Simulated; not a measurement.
# YV, PBE: a self-consistent calculation at fixed positions

Program: an electronic-structure code (development build), plane waves with its own PAW datasets. The cell is a known structure type with other elements put in, at an estimated volume. It was generated, and needn't be a real material.

## Input

Lengths are in Å, energies in eV and positions fractional. Keys for the starting density, mixing and convergence are left out.

```yaml
crystal:
  lattice:
    - [3.795936, 0.0, 0.0]
    - [0.0, 3.795936, 0.0]
    - [0.0, 0.0, 3.795936]
  atoms:
    - { symbol: "Y", position: [0.5, 0.5, 0.5] }
    - { symbol: V, position: [0.0, 0.0, 0.0] }
kpoints:
  mp_grid: { grid: [5, 5, 5], shift: [0.5, 0.5, 0.5] }
magnetization:
  spin_polarized: false
scf:
  occupations: { method: gaussian, width: 0.2722 }
  lower_state_search: "off"
hamiltonian:
  pseudopotentials: { kind: paw }
  xc: pbe
basis:
  ecutwfc: 420
```

## Result

- Free energy: -6759.3533 eV per cell, -3379.6766 eV per atom (its zero depends on the PAW datasets)
- Energy extrapolated to zero smearing: -6759.2062 eV per cell
- Valence electrons: 24
- k-points at the start of the run: 10
- Spin: not polarised

Electrons near each atom are the smooth valence density's integral over a sphere (radii in Å: Y 1.40, V 1.40). The spheres may overlap, only waves up to 11 Å⁻¹ are summed, and the values aren't ionic charges.

| Atom | Electrons |
|---|---|
| Y 1 | 8.81 |
| V 2 | 11.68 |

Long-wave Fourier components of the smooth valence density, as its integral over the cell times exp(-iG·r), in electrons:

| h k l | d, Å | Re | Im |
|---|---|---|---|
| 0 0 1 | 3.796 | 3.01 | 0.00 |
| 0 1 0 | 3.796 | 3.01 | 0.00 |
| 1 0 0 | 3.796 | 3.01 | 0.00 |
| 0 1 1 | 2.684 | 12.1 | 0.00 |
| 0 1 -1 | 2.684 | 12.1 | 0.00 |
| 1 0 1 | 2.684 | 12.1 | 0.00 |
| 1 0 -1 | 2.684 | 12.1 | 0.00 |
| 1 1 0 | 2.684 | 12.1 | 0.00 |
| 1 -1 0 | 2.684 | 12.1 | 0.00 |
| 1 1 1 | 2.192 | 2.85 | 0.00 |
| 1 1 -1 | 2.192 | 2.85 | 0.00 |
| 1 -1 1 | 2.192 | 2.85 | 0.00 |
| 1 -1 -1 | 2.192 | 2.85 | 0.00 |
| 0 0 2 | 1.898 | 8.05 | 0.00 |

This state isn't known to be the ground state.
